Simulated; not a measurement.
# Sr2SbMnO6, PBE: a self-consistent calculation at fixed positions

Program: an electronic-structure code (development build), plane waves with its own PAW datasets. The cell is strained, with displaced atoms. It was generated, and needn't be a real material.

## Input

Lengths are in Å, energies in eV and positions fractional. Keys for the starting density, mixing and convergence are left out.

```yaml
crystal:
  lattice:
    - [0.024792, 5.281515, 0.026923]
    - [5.541042, 0.024792, -0.051982]
    - [2.820727, 2.63357, -3.777308]
  atoms:
    - { symbol: Sr, position: [0.258951, 0.77159, 0.4822] }
    - { symbol: Sr, position: [0.762186, 0.261893, 0.484904] }
    - { symbol: Sb, position: [0.004165, 0.001875, 0.998161] }
    - { symbol: Mn, position: [0.495739, 0.497545, 0.000173] }
    - { symbol: O, position: [0.761111, 0.765565, 0.465062] }
    - { symbol: O, position: [0.232596, 0.232278, 0.541301] }
    - { symbol: O, position: [0.265928, 0.264611, 0.95342] }
    - { symbol: O, position: [0.26654, 0.780631, 0.956905] }
    - { symbol: O, position: [0.783141, 0.785584, 0.94916] }
    - { symbol: O, position: [0.77895, 0.263706, 0.955779] }
kpoints:
  mp_grid: { grid: [4, 4, 5], shift: [0.0, 0.5, 0.5] }
magnetization:
  spin_polarized: false
scf:
  occupations: { method: fermi_dirac }
  lower_state_search: "off"
hamiltonian:
  pseudopotentials: { kind: paw }
  xc: pbe
basis:
  ecutwfc: 420
```

## Result

- Free energy: -20877.7023 eV per cell, -2087.7702 eV per atom (its zero depends on the PAW datasets)
- Energy extrapolated to zero smearing: -20877.5679 eV per cell
- Valence electrons: 86
- k-points at the start of the run: 40
- Spin: not polarised

Electrons near each atom are the smooth valence density's integral over a sphere (radii in Å: Sr 1.40, Sb 1.40, Mn 1.40, O 0.95). The spheres may overlap, only waves up to 11 Å⁻¹ are summed, and the values aren't ionic charges.

| Atom | Electrons |
|---|---|
| Sr 1 | 8.14 |
| Sr 2 | 8.15 |
| Sb 3 | 15.91 |
| Mn 4 | 15.17 |
| O 5 | 5.92 |
| O 6 | 5.96 |
| O 7 | 5.86 |
| O 8 | 5.86 |
| O 9 | 5.83 |
| O 10 | 5.85 |

Long-wave Fourier components of the smooth valence density, as the integral over the cell of the density times exp(-iG·r), in electrons:

| h k l | d, Å | Re | Im |
|---|---|---|---|
| 0 1 1 | 4.504 | 1.19 | 0.00 |
| 0 1 0 | 4.421 | 1.64 | -0.56 |
| 1 0 0 | 4.345 | 0.90 | -0.75 |
| 1 0 1 | 4.302 | 0.96 | -0.33 |
| 1 1 1 | 3.841 | 20.3 | 1.08 |
| 1 -1 0 | 3.805 | 20.3 | -0.27 |
| 0 0 1 | 3.764 | 19.6 | 4.91 |
| 0 2 1 | 2.770 | 17.8 | -0.65 |
| 1 -1 -1 | 2.704 | 17.5 | -1.06 |
| 1 1 2 | 2.696 | 17.7 | 0.36 |
| 1 1 0 | 2.680 | 17.3 | -1.23 |
| 1 -1 1 | 2.648 | 17.1 | 1.54 |
| 2 0 1 | 2.641 | 16.9 | 0.23 |
| 1 2 2 | 2.349 | -0.66 | -0.80 |

This state isn't known to be the ground state. Spin polarisation was switched off, and a magnetic state may lie much lower.
